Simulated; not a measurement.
# La4Ga12, PBE: a self-consistent calculation at fixed positions

Program: an electronic-structure code (development build), plane waves with its own PAW datasets. The cell is a known structure type with other elements put in, then strained and with its atoms displaced. It was generated, and needn't be a real material.

## Input

Lengths are in Å, energies in eV and positions fractional. Keys for the starting density, mixing and convergence are left out.

```yaml
crystal:
  lattice:
    - [3.006693, 5.516409, -0.029555]
    - [-3.201641, 5.628963, 0.058518]
    - [-3.26986, 1.939125, 9.656618]
  atoms:
    - { symbol: La, position: [0.108239, 0.763972, 0.381896] }
    - { symbol: La, position: [0.854304, 0.282466, 0.614898] }
    - { symbol: La, position: [0.310394, 0.382599, 0.871178] }
    - { symbol: La, position: [0.743941, 0.55706, 0.12882] }
    - { symbol: Ga, position: [0.601956, 0.793005, 0.383142] }
    - { symbol: Ga, position: [0.618705, 0.228232, 0.380607] }
    - { symbol: Ga, position: [0.173067, 0.21702, 0.375166] }
    - { symbol: Ga, position: [0.409775, 0.192985, 0.614547] }
    - { symbol: Ga, position: [0.821528, 0.765096, 0.627831] }
    - { symbol: Ga, position: [0.402762, 0.755977, 0.625005] }
    - { symbol: Ga, position: [0.8261, 0.378533, 0.869656] }
    - { symbol: Ga, position: [0.785148, 0.916295, 0.870467] }
    - { symbol: Ga, position: [0.292737, 0.924786, 0.867139] }
    - { symbol: Ga, position: [0.230275, 0.534396, 0.148258] }
    - { symbol: Ga, position: [0.722295, 0.06178, 0.126321] }
    - { symbol: Ga, position: [0.203616, 0.069403, 0.119147] }
kpoints:
  mp_grid: { grid: [4, 4, 2], shift: [0.5, 0.5, 0.5] }
magnetization:
  spin_polarized: false
scf:
  occupations: { method: fermi_dirac }
  lower_state_search: "off"
hamiltonian:
  pseudopotentials: { kind: paw }
  xc: pbe
basis:
  ecutwfc: 420
```

## Result

- Free energy: -70403.8654 eV per cell, -4400.2416 eV per atom (its zero depends on the PAW datasets)
- Energy extrapolated to zero smearing: -70403.7513 eV per cell
- Valence electrons: 200
- k-points at the start of the run: 16
- Spin: not polarised

Electrons near each atom are the smooth valence density's integral over a sphere (radii in Å: La 1.40, Ga 1.40). The spheres may overlap, only waves up to 11 Å⁻¹ are summed, and the values aren't ionic charges.

| Atom | Electrons |
|---|---|
| La 1 | 8.38 |
| La 2 | 8.39 |
| La 3 | 8.33 |
| La 4 | 8.36 |
| Ga 5 | 12.05 |
| Ga 6 | 12.04 |
| Ga 7 | 12.05 |
| Ga 8 | 12.06 |
| Ga 9 | 12.09 |
| Ga 10 | 12.05 |
| Ga 11 | 11.96 |
| Ga 12 | 11.96 |
| Ga 13 | 11.90 |
| Ga 14 | 11.96 |
| Ga 15 | 11.97 |
| Ga 16 | 11.97 |

Long-wave Fourier components of the smooth valence density, as its integral over the cell times exp(-iG·r), in electrons:

| h k l | d, Å | Re | Im |
|---|---|---|---|
| 0 0 1 | 9.605 | -4.35 | 0.23 |
| 1 1 0 | 5.464 | -14.7 | -2.14 |
| 0 1 1 | 5.433 | -9.10 | -3.12 |
| 1 0 0 | 5.230 | -11.1 | 3.11 |
| 1 1 1 | 5.203 | 17.9 | -1.17 |
| 0 1 0 | 5.096 | 20.0 | -5.30 |
| 1 0 -1 | 5.043 | 22.8 | 0.78 |
| 0 0 2 | 4.802 | -1.19 | 0.43 |
| 0 1 2 | 4.431 | 10.7 | 3.31 |
| 1 1 -1 | 4.397 | -0.05 | 1.17 |
| 1 0 1 | 4.246 | 6.40 | -3.85 |
| 1 1 2 | 4.014 | 6.28 | -0.86 |
| 1 0 -2 | 3.960 | 3.15 | -0.37 |
| 0 1 -1 | 3.928 | 9.86 | -5.50 |

This state isn't known to be the ground state.
